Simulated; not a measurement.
# Ru2O4, PBE +U: a self-consistent calculation at fixed positions

Program: an electronic-structure code (development build), plane waves with its own PAW datasets. The cell is a known structure type with other elements put in, at an estimated volume. It was generated, and needn't be a real material.

## Input

Lengths are in Å, energies in eV and positions fractional. Keys for the starting density, mixing and convergence are left out.

```yaml
crystal:
  lattice:
    - [4.70325954, 0.0, 0.0]
    - [0.0, 4.70325954, 0.0]
    - [0.0, 0.0, 3.09169554]
  symmetry: { detect: false, time_reversal: true }
  atoms:
    - { symbol: Ru, position: [0.0, 0.0, 0.0], spin: 4.0 }
    - { symbol: Ru, position: [0.5, 0.5, 0.5], spin: 4.0 }
    - { symbol: O, position: [0.304, 0.304, 0.0] }
    - { symbol: O, position: [0.696, 0.696, 0.0] }
    - { symbol: O, position: [0.804, 0.196, 0.5] }
    - { symbol: O, position: [0.196, 0.804, 0.5] }
kpoints:
  mp_grid: { grid: [4, 4, 6], shift: [0.5, 0.5, 0.0] }
magnetization:
  spin_polarized: true
scf:
  occupations: { method: fermi_dirac, width: 0.071 }
hamiltonian:
  pseudopotentials: { kind: paw }
  xc: pbe
  hubbard:
    projectors: all-electron-ortho-atomic
    sites: [{ species: Ru, l: d, u_eff: 2.43 }]
basis:
  ecutwfc: 420
```

## Result

- Free energy: -14018.8791 eV per cell, -2336.4799 eV per atom (its zero depends on the PAW datasets)
- Energy extrapolated to zero smearing: -14018.8731 eV per cell
- Valence electrons: 56
- k-points at the start of the run: 48
- Spin: collinear
- Total spin moment of the cell: about 0.0 μB

Electrons near each atom are the smooth valence density's integral over a sphere (radii in Å: Ru 1.40, O 0.95). The spheres may overlap, only waves up to 11 Å⁻¹ are summed, and the values aren't ionic charges. The spin moments are the program's own, from other spheres that don't overlap.

| Atom | Electrons | Spin moment, μB |
|---|---|---|
| Ru 1 | 15.41 | -1.01 |
| Ru 2 | 15.41 | 1.01 |
| O 3 | 5.68 | 0.03 |
| O 4 | 5.68 | 0.03 |
| O 5 | 5.67 | -0.03 |
| O 6 | 5.67 | -0.03 |

Long-wave Fourier components of the smooth valence density, as its integral over the cell times exp(-iG·r), in electrons:

| h k l | d, Å | Re | Im |
|---|---|---|---|
| 1 1 0 | 3.326 | 22.5 | 0.00 |
| 1 -1 0 | 3.326 | 22.5 | 0.00 |
| 0 1 1 | 2.583 | 11.0 | 0.00 |
| 0 1 -1 | 2.583 | 11.0 | 0.00 |
| 1 0 1 | 2.583 | 11.0 | 0.00 |
| 1 0 -1 | 2.583 | 11.0 | 0.00 |
| 0 2 0 | 2.352 | 3.44 | 0.00 |
| 2 0 0 | 2.352 | 3.44 | 0.00 |
| 1 1 1 | 2.264 | -12.3 | 0.00 |
| 1 1 -1 | 2.264 | -12.3 | 0.00 |
| 1 -1 1 | 2.264 | 12.3 | 0.00 |
| 1 -1 -1 | 2.264 | 12.3 | 0.00 |
| 1 2 0 | 2.103 | 7.73 | 0.00 |
| 1 -2 0 | 2.103 | -7.73 | 0.00 |

This state isn't known to be the ground state.
